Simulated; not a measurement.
# Pt10Sr2, a composed functional: a self-consistent calculation at fixed positions

Program: an electronic-structure code (development build), plane waves with its own PAW datasets. The cell is a slab in vacuum. It was generated, and needn't be a real material.

## Input

Lengths are in Å, energies in eV and positions fractional. Keys for the starting density, mixing and convergence are left out.

```yaml
crystal:
  lattice:
    - [5.476289, 0.0, 0.0]
    - [2.772454, -6.535965, 0.0]
    - [0.0, 0.0, 16.485525]
  atoms:
    - { symbol: Pt, position: [0.421625, 0.163899, 0.068236] }
    - { symbol: Pt, position: [0.152893, 0.631857, 0.242555] }
    - { symbol: Pt, position: [0.332452, 0.864893, 0.162519] }
    - { symbol: Pt, position: [0.092899, 0.34492, 0.362938] }
    - { symbol: Pt, position: [0.757062, 0.907786, 0.16105] }
    - { symbol: Pt, position: [0.637621, 0.370257, 0.353803] }
    - { symbol: Pt, position: [0.261219, 0.559203, 0.085829] }
    - { symbol: Pt, position: [0.012975, 0.036084, 0.292992] }
    - { symbol: Pt, position: [0.681411, 0.725483, 0.016449] }
    - { symbol: Pt, position: [0.433507, 0.19659, 0.206898] }
    - { symbol: Sr, position: [0.782462, 0.389524, 0.1744] }
    - { symbol: Sr, position: [0.595237, 0.854559, 0.341237] }
kpoints:
  mp_grid: { grid: [4, 3, 1], shift: [0.5, 0.5, 0.0] }
magnetization:
  spin_polarized: false
scf:
  occupations: { method: fermi_dirac }
  lower_state_search: "off"
hamiltonian:
  pseudopotentials: { kind: paw }
  xc: { exchange: b88, correlation: lyp }
basis:
  ecutwfc: 420
```

## Result

- Free energy: -132602.1646 eV per cell, -11050.1804 eV per atom (its zero depends on the PAW datasets)
- Energy extrapolated to zero smearing: -132601.9412 eV per cell
- Valence electrons: 200
- k-points at the start of the run: 6
- Spin: not polarised

Electrons near each atom are the smooth valence density's integral over a sphere (radii in Å: Pt 1.40, Sr 1.40). The spheres may overlap, only waves up to 11 Å⁻¹ are summed, and the values aren't ionic charges.

| Atom | Electrons |
|---|---|
| Pt 1 | 17.10 |
| Pt 2 | 16.96 |
| Pt 3 | 17.09 |
| Pt 4 | 16.87 |
| Pt 5 | 17.37 |
| Pt 6 | 16.91 |
| Pt 7 | 16.85 |
| Pt 8 | 16.98 |
| Pt 9 | 16.62 |
| Pt 10 | 17.45 |
| Sr 11 | 8.14 |
| Sr 12 | 8.04 |

Long-wave Fourier components of the smooth valence density, as its integral over the cell times exp(-iG·r), in electrons:

| h k l | d, Å | Re | Im |
|---|---|---|---|
| 0 0 1 | 16.485 | 45.2 | -144 |
| 0 0 2 | 8.243 | -40.7 | -28.8 |
| 0 1 0 | 6.536 | 3.49 | -2.08 |
| 0 1 1 | 6.076 | 0.49 | 18.3 |
| 0 1 -1 | 6.076 | 16.8 | 34.5 |
| 0 0 3 | 5.495 | 12.9 | -15.0 |
| 0 1 2 | 5.121 | 9.73 | -7.84 |
| 0 1 -2 | 5.121 | -39.9 | 25.8 |
| 1 1 0 | 5.060 | -16.4 | 17.5 |
| 1 0 0 | 5.042 | -18.8 | -11.7 |
| 1 1 1 | 4.838 | -4.87 | 16.4 |
| 1 1 -1 | 4.838 | -37.0 | 16.9 |
| 1 0 1 | 4.821 | -41.8 | -2.34 |
| 1 0 -1 | 4.821 | -13.6 | -11.2 |

This state isn't known to be the ground state.
